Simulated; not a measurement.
# K4O4H6, a composed functional: a self-consistent calculation at fixed positions

Program: an electronic-structure code (development build), plane waves with its own PAW datasets. The cell is a known structure type with other elements put in, then strained and with its atoms displaced. It was generated, and needn't be a real material.

## Input

Lengths are in Å, energies in eV and positions fractional. Keys for the starting density, mixing and convergence are left out.

```yaml
crystal:
  lattice:
    - [3.863032, 3.902527, 3.440676]
    - [3.804753, -3.873702, 3.471638]
    - [1.371784, 0.037609, -6.770886]
  atoms:
    - { symbol: K, position: [0.062684, 0.814201, 0.733394] }
    - { symbol: K, position: [0.687512, 0.438636, 0.764209] }
    - { symbol: K, position: [0.933404, 0.195911, 0.27011] }
    - { symbol: K, position: [0.305887, 0.566408, 0.235712] }
    - { symbol: O, position: [0.724004, 0.049062, 0.828649] }
    - { symbol: O, position: [0.452462, 0.77202, 0.670581] }
    - { symbol: O, position: [0.274738, 0.953788, 0.171086] }
    - { symbol: O, position: [0.549366, 0.224992, 0.329608] }
    - { symbol: H, position: [0.505297, 0.993794, 0.75262] }
    - { symbol: H, position: [0.492001, 0.004828, 0.248154] }
    - { symbol: H, position: [0.292925, 0.205188, 0.753354] }
    - { symbol: H, position: [0.706149, 0.794287, 0.254108] }
    - { symbol: H, position: [0.128537, 0.369386, 0.747722] }
    - { symbol: H, position: [0.871098, 0.62426, 0.245866] }
kpoints:
  mp_grid: { grid: [3, 3, 3], shift: [0.5, 0.0, 0.5] }
magnetization:
  spin_polarized: false
scf:
  occupations: { method: gaussian, width: 0.031 }
  lower_state_search: "off"
hamiltonian:
  pseudopotentials: { kind: paw }
  xc:
    exchange: { pbe: { weight: 1.0, kappa: 1.002, mu: 0.1514 } }
    correlation: { pbe: { weight: 1.0, beta: 0.0844 } }
basis:
  ecutwfc: 420
```

## Result

- Free energy: -8408.3076 eV per cell, -600.5934 eV per atom (its zero depends on the PAW datasets)
- Energy extrapolated to zero smearing: -8408.3016 eV per cell
- Valence electrons: 66
- k-points at the start of the run: 14
- Spin: not polarised

Electrons near each atom are the smooth valence density's integral over a sphere (radii in Å: K 1.40, O 0.95, H 0.66). The spheres may overlap, only waves up to 11 Å⁻¹ are summed, and the values aren't ionic charges.

| Atom | Electrons |
|---|---|
| K 1 | 7.89 |
| K 2 | 7.90 |
| K 3 | 7.89 |
| K 4 | 7.89 |
| O 5 | 5.45 |
| O 6 | 5.46 |
| O 7 | 5.45 |
| O 8 | 5.45 |
| H 9 | 0.57 |
| H 10 | 0.58 |
| H 11 | 0.46 |
| H 12 | 0.45 |
| H 13 | 0.55 |
| H 14 | 0.55 |

Long-wave Fourier components of the smooth valence density, as its integral over the cell times exp(-iG·r), in electrons:

| h k l | d, Å | Re | Im |
|---|---|---|---|
| 0 0 1 | 5.947 | -0.40 | 0.03 |
| 1 0 0 | 5.890 | -5.68 | 0.10 |
| 0 1 0 | 5.814 | 5.53 | -0.06 |
| 0 1 -1 | 5.136 | 14.4 | -0.13 |
| 1 0 -1 | 5.094 | 14.0 | 0.11 |
| 1 1 -1 | 4.974 | -0.38 | -0.23 |
| 1 1 0 | 4.444 | 17.4 | -0.20 |
| 1 -1 0 | 3.888 | -9.89 | -0.03 |
| 1 0 1 | 3.635 | -7.87 | -0.33 |
| 0 1 1 | 3.585 | -7.64 | 0.31 |
| 1 1 -2 | 3.396 | -0.46 | -0.02 |
| 1 -1 1 | 3.278 | 5.75 | 0.71 |
| 1 -1 -1 | 3.231 | -5.66 | -1.11 |
| 2 1 -1 | 3.153 | 19.9 | 0.29 |

This state isn't known to be the ground state.
